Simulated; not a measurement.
# Ba2YbOsO6, r2SCAN: a self-consistent calculation at fixed positions

Program: an electronic-structure code (development build), plane waves with its own PAW datasets. The cell is a known structure type with other elements put in, then strained and with its atoms displaced. It was generated, and needn't be a real material.

## Input

Lengths are in Å, energies in eV and positions fractional. Keys for the starting density, mixing and convergence are left out.

```yaml
crystal:
  lattice:
    - [-0.05476, 4.175922, 4.237385]
    - [4.163753, -0.048473, 4.231098]
    - [4.131927, 4.137809, -0.016648]
  atoms:
    - { symbol: Ba, position: [0.251489, 0.239406, 0.257674] }
    - { symbol: Ba, position: [0.749486, 0.74631, 0.783121] }
    - { symbol: Yb, position: [0.430295, 0.516501, 0.490989] }
    - { symbol: Os, position: [0.019847, 0.999967, 0.989695] }
    - { symbol: O, position: [0.734498, 0.269208, 0.21864] }
    - { symbol: O, position: [0.243565, 0.77418, 0.219899] }
    - { symbol: O, position: [0.242474, 0.736526, 0.758973] }
    - { symbol: O, position: [0.738789, 0.258049, 0.752866] }
    - { symbol: O, position: [0.252485, 0.236937, 0.760742] }
    - { symbol: O, position: [0.760483, 0.74524, 0.26152] }
kpoints:
  mp_grid: { grid: [4, 4, 4], shift: [0.0, 0.0, 0.5] }
magnetization:
  spin_polarized: false
scf:
  occupations: { method: fermi_dirac }
  lower_state_search: standard
hamiltonian:
  pseudopotentials: { kind: paw }
  xc: r2scan
basis:
  ecutwfc: 500
```

## Result

- Free energy: -40551.6304 eV per cell, -4055.1630 eV per atom (its zero depends on the PAW datasets)
- Energy extrapolated to zero smearing: -40551.4844 eV per cell
- Valence electrons: 96
- k-points at the start of the run: 32
- Spin: not polarised

Electrons near each atom are the smooth valence density's integral over a sphere (radii in Å: Ba 1.40, Yb 1.40, Os 1.40, O 0.95). The spheres may overlap, only waves up to 11 Å⁻¹ are summed, and the values aren't ionic charges.

| Atom | Electrons |
|---|---|
| Ba 1 | 7.35 |
| Ba 2 | 7.36 |
| Yb 3 | 22.76 |
| Os 4 | 14.96 |
| O 5 | 5.66 |
| O 6 | 5.85 |
| O 7 | 5.70 |
| O 8 | 5.59 |
| O 9 | 5.77 |
| O 10 | 5.60 |

Long-wave Fourier components of the smooth valence density, as its integral over the cell times exp(-iG·r), in electrons:

| h k l | d, Å | Re | Im |
|---|---|---|---|
| 1 0 0 | 4.887 | -6.25 | -9.93 |
| 0 1 0 | 4.878 | -7.73 | 2.05 |
| 0 0 1 | 4.828 | -4.34 | -0.26 |
| 1 1 1 | 4.802 | -5.96 | -8.08 |
| 1 1 0 | 4.242 | 29.1 | 4.37 |
| 1 0 1 | 4.180 | 28.0 | 8.71 |
| 0 1 1 | 4.175 | 30.3 | -0.12 |
| 1 -1 0 | 2.985 | 20.7 | 3.93 |
| 1 0 -1 | 2.984 | 21.4 | 4.72 |
| 0 1 -1 | 2.982 | 22.5 | -2.28 |
| 2 1 1 | 2.974 | 17.2 | 11.6 |
| 1 2 1 | 2.967 | 22.1 | 2.32 |
| 1 1 2 | 2.924 | 20.9 | 1.77 |
| 2 1 0 | 2.558 | -4.26 | -12.2 |

This state isn't known to be the ground state.
